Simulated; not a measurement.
# In2Sb4Se8Cl2, r2SCAN: a self-consistent calculation at fixed positions

Program: an electronic-structure code (development build), plane waves with its own PAW datasets. The cell is a slab in vacuum. It was generated, and needn't be a real material.

## Input

Lengths are in Å, energies in eV and positions fractional. Keys for the starting density, mixing and convergence are left out.

```yaml
crystal:
  lattice:
    - [11.750296, 0.0, 0.0]
    - [-4.778581, -9.395746, 0.0]
    - [0.0, 0.0, 16.740516]
  atoms:
    - { symbol: In, position: [0.549581, 0.900617, 0.079699] }
    - { symbol: In, position: [0.413111, 0.144357, 0.150943] }
    - { symbol: Sb, position: [0.786833, 0.686157, 0.014198] }
    - { symbol: Sb, position: [0.194635, 0.37379, 0.218121] }
    - { symbol: Sb, position: [0.067423, 0.730396, 0.16545] }
    - { symbol: Sb, position: [0.885892, 0.330011, 0.067415] }
    - { symbol: Se, position: [0.121997, 0.527367, 0.075219] }
    - { symbol: Se, position: [0.837461, 0.53511, 0.154372] }
    - { symbol: Se, position: [0.016925, 0.830336, 0.032466] }
    - { symbol: Se, position: [0.948889, 0.224303, 0.204206] }
    - { symbol: Se, position: [0.750776, 0.887214, 0.101419] }
    - { symbol: Se, position: [0.196534, 0.17876, 0.126342] }
    - { symbol: Cl, position: [0.437462, 0.733853, 0.19682] }
    - { symbol: Cl, position: [0.532077, 0.322612, 0.019638] }
    - { symbol: Se, position: [0.340899, 0.946067, 0.052115] }
    - { symbol: Se, position: [0.619792, 0.120138, 0.18205] }
kpoints:
  mp_grid: { grid: [2, 2, 1], shift: [0.5, 0.0, 0.0] }
magnetization:
  spin_polarized: false
scf:
  occupations: { method: methfessel_paxton, width: 0.0776 }
  lower_state_search: "off"
hamiltonian:
  pseudopotentials: { kind: paw }
  xc: r2scan
basis:
  ecutwfc: 500
```

## Result

- Free energy: -83213.7445 eV per cell, -5200.8590 eV per atom (its zero depends on the PAW datasets)
- Energy extrapolated to zero smearing: -83213.7445 eV per cell
- Valence electrons: 228
- k-points at the start of the run: 2
- Spin: not polarised

Electrons near each atom are the smooth valence density's integral over a sphere (radii in Å: In 1.40, Sb 1.40, Se 1.40, Cl 1.28). The spheres may overlap, only waves up to 11 Å⁻¹ are summed, and the values aren't ionic charges.

| Atom | Electrons |
|---|---|
| In 1 | 11.39 |
| In 2 | 11.37 |
| Sb 3 | 12.89 |
| Sb 4 | 12.88 |
| Sb 5 | 12.89 |
| Sb 6 | 12.82 |
| Se 7 | 14.87 |
| Se 8 | 14.92 |
| Se 9 | 15.05 |
| Se 10 | 14.90 |
| Se 11 | 14.93 |
| Se 12 | 14.87 |
| Cl 13 | 6.18 |
| Cl 14 | 6.14 |
| Se 15 | 14.97 |
| Se 16 | 14.94 |

Long-wave Fourier components of the smooth valence density, as its integral over the cell times exp(-iG·r), in electrons:

| h k l | d, Å | Re | Im |
|---|---|---|---|
| 0 0 1 | 16.741 | 154 | -137 |
| 1 0 0 | 10.474 | 31.0 | 4.23 |
| 1 -1 0 | 9.436 | -28.3 | -9.58 |
| 0 1 0 | 9.396 | 13.8 | -2.37 |
| 1 0 1 | 8.879 | 16.3 | -10.8 |
| 1 0 -1 | 8.879 | 23.4 | 27.0 |
| 0 0 2 | 8.370 | 17.9 | -148 |
| 1 -1 1 | 8.220 | -7.16 | 1.77 |
| 1 -1 -1 | 8.220 | -26.7 | -43.5 |
| 0 1 1 | 8.193 | -6.08 | 8.41 |
| 0 1 -1 | 8.193 | 33.4 | 21.6 |
| 1 0 2 | 6.539 | 2.26 | -7.01 |
| 1 0 -2 | 6.539 | 0.32 | 28.7 |
| 1 -1 2 | 6.262 | 0.96 | -4.81 |

This state isn't known to be the ground state.
